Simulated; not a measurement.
# Sm9Pd6, a composed functional: a self-consistent calculation at fixed positions

Program: an electronic-structure code (development build), plane waves with its own PAW datasets. The cell is a known structure type with other elements put in, at an estimated volume. It was generated, and needn't be a real material.

## Input

Lengths are in Å, energies in eV and positions fractional. Keys for the starting density, mixing and convergence are left out.

```yaml
crystal:
  lattice:
    - [4.321956, 2.49528, 5.472528]
    - [-4.321956, 2.49528, 5.472528]
    - [0.0, -4.990561, 5.472528]
  atoms:
    - { symbol: Sm, position: [0.3341, 0.8368, 0.1063] }
    - { symbol: Sm, position: [0.1063, 0.3341, 0.8368] }
    - { symbol: Sm, position: [0.8368, 0.1063, 0.3341] }
    - { symbol: Sm, position: [0.6659, 0.1632, 0.8937] }
    - { symbol: Sm, position: [0.8937, 0.6659, 0.1632] }
    - { symbol: Sm, position: [0.1632, 0.8937, 0.6659] }
    - { symbol: Sm, position: [0.2962, 0.2962, 0.2962] }
    - { symbol: Sm, position: [0.7038, 0.7038, 0.7038] }
    - { symbol: Pd, position: [0.6635, 0.4557, 0.0893] }
    - { symbol: Pd, position: [0.0893, 0.6635, 0.4557] }
    - { symbol: Pd, position: [0.4557, 0.0893, 0.6635] }
    - { symbol: Pd, position: [0.3365, 0.5443, 0.9107] }
    - { symbol: Pd, position: [0.9107, 0.3365, 0.5443] }
    - { symbol: Pd, position: [0.5443, 0.9107, 0.3365] }
    - { symbol: Sm, position: [0.5, 0.5, 0.5] }
kpoints:
  mp_grid: { grid: [3, 3, 3], shift: [0.0, 0.0, 0.0] }
magnetization:
  spin_polarized: false
scf:
  occupations: { method: fermi_dirac, width: 0.0148 }
  lower_state_search: "off"
hamiltonian:
  pseudopotentials: { kind: paw }
  xc: { exchange: { rpw86: 0.1, b88: 0.9 }, correlation: pbe }
basis:
  ecutwfc: 420
```

## Result

- Free energy: -116407.9755 eV per cell, -7760.5317 eV per atom (its zero depends on the PAW datasets)
- Energy extrapolated to zero smearing: -116407.9207 eV per cell
- Valence electrons: 252
- k-points at the start of the run: 6
- Spin: not polarised

Electrons near each atom are the smooth valence density's integral over a sphere (radii in Å: Sm 1.40, Pd 1.40). The spheres may overlap, only waves up to 11 Å⁻¹ are summed, and the values aren't ionic charges.

| Atom | Electrons |
|---|---|
| Sm 1 | 13.79 |
| Sm 2 | 13.79 |
| Sm 3 | 13.79 |
| Sm 4 | 13.79 |
| Sm 5 | 13.79 |
| Sm 6 | 13.79 |
| Sm 7 | 13.84 |
| Sm 8 | 13.84 |
| Pd 9 | 17.44 |
| Pd 10 | 17.44 |
| Pd 11 | 17.44 |
| Pd 12 | 17.44 |
| Pd 13 | 17.44 |
| Pd 14 | 17.44 |
| Sm 15 | 13.90 |

Long-wave Fourier components of the smooth valence density, as its integral over the cell times exp(-iG·r), in electrons:

| h k l | d, Å | Re | Im |
|---|---|---|---|
| 0 0 1 | 6.811 | -20.5 | 0.00 |
| 0 1 0 | 6.811 | -20.5 | 0.00 |
| 1 0 0 | 6.811 | -20.5 | 0.00 |
| 0 1 1 | 5.531 | -2.77 | 0.00 |
| 1 0 1 | 5.531 | -2.77 | 0.00 |
| 1 1 0 | 5.531 | -2.77 | 0.00 |
| 1 1 1 | 5.473 | 18.0 | 0.00 |
| 0 1 -1 | 4.322 | -25.8 | 0.00 |
| 1 0 -1 | 4.322 | -25.8 | 0.00 |
| 1 -1 0 | 4.322 | -25.8 | 0.00 |
| 1 1 -1 | 3.649 | 8.53 | 0.00 |
| 1 -1 1 | 3.649 | 8.53 | 0.00 |
| 1 -1 -1 | 3.649 | 8.53 | 0.00 |
| 1 1 2 | 3.599 | -0.10 | 0.00 |

This state isn't known to be the ground state.
